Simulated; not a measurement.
# Si2Rh2Tb, PBEsol +U with spin-orbit coupling: a self-consistent calculation at fixed positions

Program: an electronic-structure code (development build), plane waves with its own PAW datasets. The cell is a known structure type with other elements put in, then strained and with its atoms displaced. It was generated, and needn't be a real material.

## Input

Lengths are in Å, energies in eV and positions fractional. Keys for the starting density, mixing and convergence are left out.

```yaml
crystal:
  lattice:
    - [-0.063596, 4.178786, 0.011984]
    - [3.918902, -0.063596, 0.05723]
    - [1.860392, 2.043511, -4.811347]
  atoms:
    - { symbol: Si, position: [0.393789, 0.349221, 0.240728] }
    - { symbol: Si, position: [0.576878, 0.586344, 0.765329] }
    - { symbol: Rh, position: [0.773318, 0.259655, 0.457221] }
    - { symbol: Rh, position: [0.260869, 0.775064, 0.485054] }
    - { symbol: Tb, position: [0.982659, 0.036209, 0.986782] }
kpoints:
  mp_grid: { grid: [5, 5, 4], shift: [0.5, 0.5, 0.0] }
magnetization:
  noncollinear: true
  spin_orbit: true
scf:
  occupations: { method: fermi_dirac }
hamiltonian:
  pseudopotentials: { kind: paw_fr }
  xc: pbesol
  hubbard:
    projectors: all-electron-ortho-atomic
    sites: [{ species: Rh, l: d, u_eff: 2.12 }]
basis:
  ecutwfc: 420
```

## Result

- Free energy: -23770.1486 eV per cell, -4754.0297 eV per atom (its zero depends on the PAW datasets)
- Energy extrapolated to zero smearing: -23769.9036 eV per cell
- Valence electrons: 61
- k-points at the start of the run: 51
- Spin: spinor wavefunctions, with every site's spin moment under 0.01 μB

Electrons near each atom are the smooth valence density's integral over a sphere (radii in Å: Si 1.40, Rh 1.40, Tb 1.40). The spheres may overlap, only waves up to 11 Å⁻¹ are summed, and the values aren't ionic charges.

| Atom | Electrons |
|---|---|
| Si 1 | 4.30 |
| Si 2 | 3.78 |
| Rh 3 | 16.66 |
| Rh 4 | 16.71 |
| Tb 5 | 16.92 |

Eigenvalues of the Hubbard occupation matrices (spin and orbital together):

- Rh 3 4d: 0.76 0.76 0.83 0.83 0.85 0.85 0.87 0.87 0.89 0.89
- Rh 4 4d: 0.77 0.77 0.83 0.83 0.86 0.86 0.87 0.87 0.89 0.89

Long-wave Fourier components of the smooth valence density, as its integral over the cell times exp(-iG·r), in electrons:

| h k l | d, Å | Re | Im |
|---|---|---|---|
| 0 0 1 | 4.844 | -12.1 | -3.84 |
| 1 0 0 | 3.845 | 11.5 | 1.09 |
| 1 0 1 | 3.827 | 12.4 | 2.55 |
| 0 1 0 | 3.667 | 11.7 | -3.68 |
| 0 1 1 | 3.595 | 7.31 | -2.61 |
| 1 -1 0 | 2.903 | -8.27 | 3.45 |
| 1 1 1 | 2.813 | -7.55 | 0.84 |
| 1 0 -1 | 2.563 | 8.47 | 0.98 |
| 1 0 2 | 2.547 | 8.16 | 2.16 |
| 0 1 -1 | 2.527 | 10.8 | -3.12 |
| 1 -1 1 | 2.509 | 26.6 | 7.35 |
| 1 -1 -1 | 2.472 | 26.9 | -0.68 |
| 1 1 0 | 2.459 | 27.1 | -4.86 |
| 0 1 2 | 2.457 | 14.0 | 0.49 |

A later search on this cell and these settings reached a state 815 meV per atom lower, so the state above isn't the ground state. An open f shell has many self-consistent states, and a run often ends in a higher one.
